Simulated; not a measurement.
# CaMg2As2, PBE: a self-consistent calculation at fixed positions

Program: an electronic-structure code (development build), plane waves with its own PAW datasets. The cell is strained, with displaced atoms. It was generated, and needn't be a real material.

## Input

Lengths are in Å, energies in eV and positions fractional. Keys for the starting density, mixing and convergence are left out.

```yaml
crystal:
  lattice:
    - [2.120986, 3.739934, -0.074103]
    - [-2.132856, 3.746788, -0.025219]
    - [-0.08031, -0.094207, 7.108005]
  atoms:
    - { symbol: Ca, position: [0.965028, 0.006826, 0.001895] }
    - { symbol: Mg, position: [0.347854, 0.33288, 0.64182] }
    - { symbol: Mg, position: [0.654321, 0.660014, 0.372882] }
    - { symbol: As, position: [0.320137, 0.38192, 0.260129] }
    - { symbol: As, position: [0.668302, 0.664544, 0.756247] }
kpoints:
  mp_grid: { grid: [5, 5, 3], shift: [0.5, 0.0, 0.5] }
magnetization:
  spin_polarized: false
scf:
  occupations: { method: fermi_dirac }
  lower_state_search: "off"
hamiltonian:
  pseudopotentials: { kind: paw }
  xc: pbe
basis:
  ecutwfc: 420
```

## Result

- Free energy: -15381.2082 eV per cell, -3076.2416 eV per atom (its zero depends on the PAW datasets)
- Energy extrapolated to zero smearing: -15381.2082 eV per cell
- Valence electrons: 60
- k-points at the start of the run: 38
- Spin: not polarised

Electrons near each atom are the smooth valence density's integral over a sphere (radii in Å: Ca 1.40, Mg 1.40, As 1.40). The spheres may overlap, only waves up to 11 Å⁻¹ are summed, and the values aren't ionic charges.

| Atom | Electrons |
|---|---|
| Ca 1 | 8.44 |
| Mg 2 | 9.08 |
| Mg 3 | 9.10 |
| As 4 | 14.27 |
| As 5 | 14.27 |

Long-wave Fourier components of the smooth valence density, as the integral over the cell of the density times exp(-iG·r), in electrons:

| h k l | d, Å | Re | Im |
|---|---|---|---|
| 0 0 1 | 7.105 | -3.79 | 0.46 |
| 1 1 0 | 3.742 | -8.99 | 2.10 |
| 0 1 0 | 3.704 | -15.8 | 1.67 |
| 1 0 0 | 3.692 | -13.0 | 1.10 |
| 0 0 2 | 3.552 | -17.8 | 2.33 |
| 1 1 -1 | 3.348 | 0.27 | 3.19 |
| 1 0 -1 | 3.321 | 21.7 | 2.96 |
| 0 1 1 | 3.293 | 4.31 | 2.57 |
| 1 1 1 | 3.275 | 19.4 | -2.02 |
| 0 1 -1 | 3.275 | 18.4 | -2.08 |
| 1 0 1 | 3.233 | 1.55 | 0.76 |
| 1 1 -2 | 2.611 | 1.20 | -0.30 |
| 1 0 -2 | 2.603 | 24.3 | 3.27 |
| 0 1 2 | 2.572 | 5.83 | -2.49 |

This state isn't known to be the ground state.
